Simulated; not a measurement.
# Au5K, a composed functional: a self-consistent calculation at fixed positions

Program: an electronic-structure code (development build), plane waves with its own PAW datasets. The cell is strained, with displaced atoms. It was generated, and needn't be a real material.

## Input

Lengths are in Å, energies in eV and positions fractional. Keys for the starting density, mixing and convergence are left out.

```yaml
crystal:
  lattice:
    - [2.819226, 5.024853, -0.055391]
    - [-2.812047, 5.020709, -0.14369]
    - [0.0699, -0.090989, 4.502758]
  atoms:
    - { symbol: Au, position: [0.50944, 0.484292, 0.502099] }
    - { symbol: Au, position: [0.490481, 0.001744, 0.496968] }
    - { symbol: Au, position: [0.992781, 0.508065, 0.501216] }
    - { symbol: Au, position: [0.327261, 0.336524, 0.005552] }
    - { symbol: Au, position: [0.6592, 0.677755, 0.996756] }
    - { symbol: K, position: [0.991783, 0.012601, 0.981008] }
kpoints:
  mp_grid: { grid: [2, 2, 3], shift: [0, 0, 0] }
magnetization:
  spin_polarized: false
scf:
  occupations: { method: fermi_dirac }
hamiltonian:
  pseudopotentials: { kind: paw }
  xc:
    exchange: pbe
    correlation: pbe
    exx: { coeff: 0.411, omega: 0.147 }
basis:
  ecutwfc: 420
```

## Result

The hybrid ran on the mesh above. Its free energy and density were then corrected to a 4×4×4 mesh, by adding the change that a PBE run showed between the two meshes.

- Free energy: -67311.2335 eV per cell, -11218.5389 eV per atom (its zero depends on the PAW datasets)
- Valence electrons: 104
- k-points at the start of the run: 8
- Spin: not polarised

Electrons near each atom are the smooth valence density's integral over a sphere (radii in Å: Au 1.40, K 1.40). The spheres may overlap, only waves up to 11 Å⁻¹ are summed, and the values aren't ionic charges.

| Atom | Electrons |
|---|---|
| Au 1 | 17.88 |
| Au 2 | 17.93 |
| Au 3 | 17.90 |
| Au 4 | 17.90 |
| Au 5 | 17.90 |
| K 6 | 7.87 |

Long-wave Fourier components of the smooth valence density, as its integral over the cell times exp(-iG·r), in electrons:

| h k l | d, Å | Re | Im |
|---|---|---|---|
| 1 1 0 | 5.020 | -25.3 | -0.22 |
| 1 0 0 | 4.915 | -24.6 | 0.39 |
| 0 1 0 | 4.905 | -23.7 | -0.80 |
| 0 0 1 | 4.498 | -8.54 | 0.60 |
| 1 1 -1 | 3.419 | 4.48 | -1.16 |
| 0 1 -1 | 3.395 | 6.59 | 0.62 |
| 1 0 1 | 3.331 | 4.68 | 0.06 |
| 1 0 -1 | 3.306 | 5.99 | -1.72 |
| 1 1 1 | 3.285 | 5.55 | 0.98 |
| 0 1 1 | 3.241 | 5.28 | 1.11 |
| 2 1 0 | 2.880 | 16.1 | 2.02 |
| 1 2 0 | 2.874 | 16.1 | -4.18 |
| 1 -1 0 | 2.815 | 15.6 | -1.04 |
| 2 2 0 | 2.510 | 24.3 | 1.43 |

This state isn't known to be the ground state.
